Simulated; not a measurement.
# Fe2O2Cl2, PBE +U: a self-consistent calculation at fixed positions

Program: an electronic-structure code (development build), plane waves with its own PAW datasets. The cell matches entry 9009191 of the Crystallography Open Database, at 0.993 times its volume per atom.

## Input

Lengths are in Å, energies in eV and positions fractional. Keys for the starting density, mixing and convergence are left out.

```yaml
crystal:
  lattice:
    - [3.74057753, 0.0, 0.0]
    - [0.0, 3.29170823, 0.0]
    - [0.0, 0.0, 7.63077816]
  atoms:
    - { symbol: Fe, position: [0.0, 0.5, 0.097], spin: 4.0 }
    - { symbol: Fe, position: [0.5, 0.0, 0.903], spin: 4.0 }
    - { symbol: O, position: [0.0, 0.0, 0.917], spin: 0.0 }
    - { symbol: O, position: [0.5, 0.5, 0.083], spin: 0.0 }
    - { symbol: Cl, position: [0.0, 0.0, 0.305], spin: 0.0 }
    - { symbol: Cl, position: [0.5, 0.5, 0.695], spin: 0.0 }
kpoints:
  mp_grid: { grid: [5, 6, 3], shift: [0.5, 0.5, 0.0] }
magnetization:
  spin_polarized: true
scf:
  occupations: { method: cold, width: 0.046 }
hamiltonian:
  pseudopotentials: { kind: paw }
  xc: pbe
  hubbard:
    projectors: all-electron-ortho-atomic
    sites: [{ species: Fe, l: d, u_eff: 1.24 }]
basis:
  ecutwfc: 420
```

## Result

- Free energy: -12253.6231 eV per cell, -2042.2705 eV per atom (its zero depends on the PAW datasets)
- Energy extrapolated to zero smearing: -12253.6229 eV per cell
- Valence electrons: 58
- k-points at the start of the run: 45 (the crystal's symmetry wasn't imposed)
- Spin: collinear
- Total spin moment of the cell: about 8.0 μB

Electrons near each atom are the smooth valence density's integral over a sphere (radii in Å: Fe 1.40, O 0.95, Cl 1.28). The spheres may overlap, only waves up to 11 Å⁻¹ are summed, and the values aren't ionic charges. The spin moments are the program's own, from other spheres that don't overlap.

| Atom | Electrons | Spin moment, μB |
|---|---|---|
| Fe 1 | 16.13 | 3.13 |
| Fe 2 | 16.14 | 3.12 |
| O 3 | 5.72 | 0.23 |
| O 4 | 5.72 | 0.24 |
| Cl 5 | 6.28 | 0.18 |
| Cl 6 | 6.28 | 0.17 |

Long-wave Fourier components of the smooth valence density, as its integral over the cell times exp(-iG·r), in electrons:

| h k l | d, Å | Re | Im |
|---|---|---|---|
| 0 0 1 | 7.631 | 30.1 | 0.00 |
| 0 0 2 | 3.815 | 6.54 | -0.01 |
| 1 0 0 | 3.741 | -0.03 | 0.00 |
| 1 0 1 | 3.359 | -0.01 | -16.4 |
| 1 0 -1 | 3.359 | -0.01 | 16.4 |
| 0 1 1 | 3.022 | 0.00 | 10.6 |
| 0 1 -1 | 3.022 | 0.00 | -10.6 |
| 1 0 2 | 2.671 | 0.00 | -9.08 |
| 1 0 -2 | 2.671 | 0.00 | 9.08 |
| 0 0 3 | 2.544 | -0.65 | -0.02 |
| 0 1 2 | 2.492 | -0.01 | 28.7 |
| 0 1 -2 | 2.492 | -0.01 | -28.7 |
| 1 1 0 | 2.471 | -7.24 | 0.00 |
| 1 -1 0 | 2.471 | -7.24 | 0.00 |

This state isn't known to be the ground state.
